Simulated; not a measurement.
# Se6Na6Cu6, PBE: a self-consistent calculation at fixed positions

Program: an electronic-structure code (development build), plane waves with its own PAW datasets. The cell is a slab in vacuum. It was generated, and needn't be a real material.

## Input

Lengths are in Å, energies in eV and positions fractional. Keys for the starting density, mixing and convergence are left out.

```yaml
crystal:
  lattice:
    - [4.18452, 0.0, 0.0]
    - [0.098511, -6.926988, 0.0]
    - [0.0, 0.0, 22.301765]
  atoms:
    - { symbol: Se, position: [0.236254, 0.710466, 0.040227] }
    - { symbol: Se, position: [0.252309, 0.748563, 0.230076] }
    - { symbol: Se, position: [0.223063, 0.695019, 0.420506] }
    - { symbol: Se, position: [0.747794, 0.281445, 0.139323] }
    - { symbol: Se, position: [0.747347, 0.298709, 0.326883] }
    - { symbol: Se, position: [0.760988, 0.266921, 0.504728] }
    - { symbol: Na, position: [0.239655, 0.142745, 0.042042] }
    - { symbol: Na, position: [0.264097, 0.134397, 0.231703] }
    - { symbol: Na, position: [0.249516, 0.136122, 0.409828] }
    - { symbol: Na, position: [0.748479, 0.860979, 0.142807] }
    - { symbol: Na, position: [0.694647, 0.821324, 0.317906] }
    - { symbol: Na, position: [0.85539, 0.826596, 0.505294] }
    - { symbol: Cu, position: [0.748652, 0.496717, 0.037606] }
    - { symbol: Cu, position: [0.736102, 0.502558, 0.22863] }
    - { symbol: Cu, position: [0.708073, 0.475279, 0.417415] }
    - { symbol: Cu, position: [0.221113, 0.479093, 0.144446] }
    - { symbol: Cu, position: [0.214087, 0.524924, 0.323939] }
    - { symbol: Cu, position: [0.240512, 0.525117, 0.507661] }
kpoints:
  mp_grid: { grid: [4, 3, 1], shift: [0.5, 0.0, 0.0] }
magnetization:
  spin_polarized: false
scf:
  occupations: { method: fermi_dirac }
  lower_state_search: "off"
hamiltonian:
  pseudopotentials: { kind: paw }
  xc: pbe
basis:
  ecutwfc: 420
```

## Result

- Free energy: -81491.2556 eV per cell, -4527.2920 eV per atom (its zero depends on the PAW datasets)
- Energy extrapolated to zero smearing: -81491.2378 eV per cell
- Valence electrons: 264
- k-points at the start of the run: 6
- Spin: not polarised

Electrons near each atom are the smooth valence density's integral over a sphere (radii in Å: Se 1.40, Na 1.40, Cu 1.40). The spheres may overlap, only waves up to 11 Å⁻¹ are summed, and the values aren't ionic charges.

| Atom | Electrons |
|---|---|
| Se 1 | 14.95 |
| Se 2 | 15.11 |
| Se 3 | 15.23 |
| Se 4 | 15.11 |
| Se 5 | 15.13 |
| Se 6 | 14.95 |
| Na 7 | 8.19 |
| Na 8 | 8.33 |
| Na 9 | 8.26 |
| Na 10 | 8.26 |
| Na 11 | 8.30 |
| Na 12 | 8.33 |
| Cu 13 | 18.24 |
| Cu 14 | 18.41 |
| Cu 15 | 18.63 |
| Cu 16 | 18.40 |
| Cu 17 | 18.45 |
| Cu 18 | 18.37 |

Long-wave Fourier components of the smooth valence density, as its integral over the cell times exp(-iG·r), in electrons:

| h k l | d, Å | Re | Im |
|---|---|---|---|
| 0 0 1 | 22.302 | -25.8 | -147 |
| 0 0 2 | 11.151 | 25.6 | -5.04 |
| 0 0 3 | 7.434 | -22.8 | -37.1 |
| 0 1 0 | 6.927 | -95.9 | 2.37 |
| 0 1 1 | 6.615 | 13.2 | 56.4 |
| 0 1 -1 | 6.615 | 10.3 | -47.8 |
| 0 1 2 | 5.884 | -17.3 | -2.08 |
| 0 1 -2 | 5.884 | -8.22 | 2.50 |
| 0 0 4 | 5.575 | 29.0 | -6.79 |
| 0 1 3 | 5.068 | 0.40 | 26.3 |
| 0 1 -3 | 5.068 | 8.63 | -7.45 |
| 0 0 5 | 4.460 | -6.76 | -15.9 |
| 0 1 4 | 4.343 | -11.2 | 21.7 |
| 0 1 -4 | 4.343 | -5.15 | 14.3 |

This state isn't known to be the ground state.
